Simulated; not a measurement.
# Sc2Al2O2C2Sb2Ho, PBE: a self-consistent calculation at fixed positions

Program: an electronic-structure code (development build), plane waves with its own PAW datasets. The cell is a stack of two films. It was generated, and needn't be a real material.

## Input

Lengths are in Å, energies in eV and positions fractional. Keys for the starting density, mixing and convergence are left out.

```yaml
crystal:
  lattice:
    - [3.335977, -0.002086, -0.001051]
    - [-0.817848, -9.064524, 0.001576]
    - [-0.002124, -0.00098, 6.753153]
  atoms:
    - { symbol: Sc, position: [0.427536, 0.920814, 0.447492] }
    - { symbol: Sc, position: [0.827611, 0.471897, 0.180793] }
    - { symbol: Al, position: [0.038921, 0.137441, 0.322674] }
    - { symbol: Al, position: [0.43605, 0.763042, 0.0807] }
    - { symbol: O, position: [0.374384, 0.549421, 0.034863] }
    - { symbol: O, position: [0.185102, 0.320218, 0.339696] }
    - { symbol: C, position: [0.919752, 0.824911, 0.226512] }
    - { symbol: C, position: [0.655822, 0.098329, 0.142112] }
    - { symbol: Sb, position: [0.575383, 0.365289, 0.651962] }
    - { symbol: Sb, position: [0.805219, 0.065972, 0.847384] }
    - { symbol: Ho, position: [0.996699, 0.698476, 0.687777] }
kpoints:
  mp_grid: { grid: [5, 2, 3], shift: [0.5, 0.5, 0.5] }
magnetization:
  spin_polarized: false
scf:
  occupations: { method: gaussian, width: 0.1857 }
  lower_state_search: "off"
hamiltonian:
  pseudopotentials: { kind: paw }
  xc: pbe
basis:
  ecutwfc: 420
```

## Result

- Free energy: -31267.8672 eV per cell, -2842.5334 eV per atom (its zero depends on the PAW datasets)
- Energy extrapolated to zero smearing: -31267.6010 eV per cell
- Valence electrons: 99
- k-points at the start of the run: 15
- Spin: not polarised

Electrons near each atom are the smooth valence density's integral over a sphere (radii in Å: Sc 1.40, Al 1.40, O 0.95, C 1.06, Sb 1.40, Ho 1.40). The spheres may overlap, only waves up to 11 Å⁻¹ are summed, and the values aren't ionic charges.

| Atom | Electrons |
|---|---|
| Sc 1 | 9.72 |
| Sc 2 | 9.65 |
| Al 3 | 3.45 |
| Al 4 | 2.63 |
| O 5 | 5.70 |
| O 6 | 5.72 |
| C 7 | 3.63 |
| C 8 | 3.74 |
| Sb 9 | 12.94 |
| Sb 10 | 13.08 |
| Ho 11 | 19.00 |

Long-wave Fourier components of the smooth valence density, as its integral over the cell times exp(-iG·r), in electrons:

| h k l | d, Å | Re | Im |
|---|---|---|---|
| 0 1 0 | 9.065 | -5.08 | 3.98 |
| 0 0 1 | 6.753 | -6.07 | 11.7 |
| 0 1 1 | 5.416 | -6.65 | -2.15 |
| 0 1 -1 | 5.415 | 6.78 | -3.86 |
| 0 2 0 | 4.532 | 3.61 | 2.05 |
| 0 2 1 | 3.764 | 26.5 | -28.3 |
| 0 2 -1 | 3.763 | 0.94 | -6.42 |
| 0 0 2 | 3.377 | -17.1 | -12.6 |
| 1 0 0 | 3.323 | 5.68 | 11.9 |
| 1 -1 0 | 3.214 | -7.99 | -9.98 |
| 0 1 2 | 3.164 | 14.1 | 22.6 |
| 0 1 -2 | 3.164 | -1.85 | -24.3 |
| 1 1 0 | 3.034 | 4.02 | 17.4 |
| 0 3 0 | 3.022 | 14.4 | -16.9 |

This state isn't known to be the ground state.
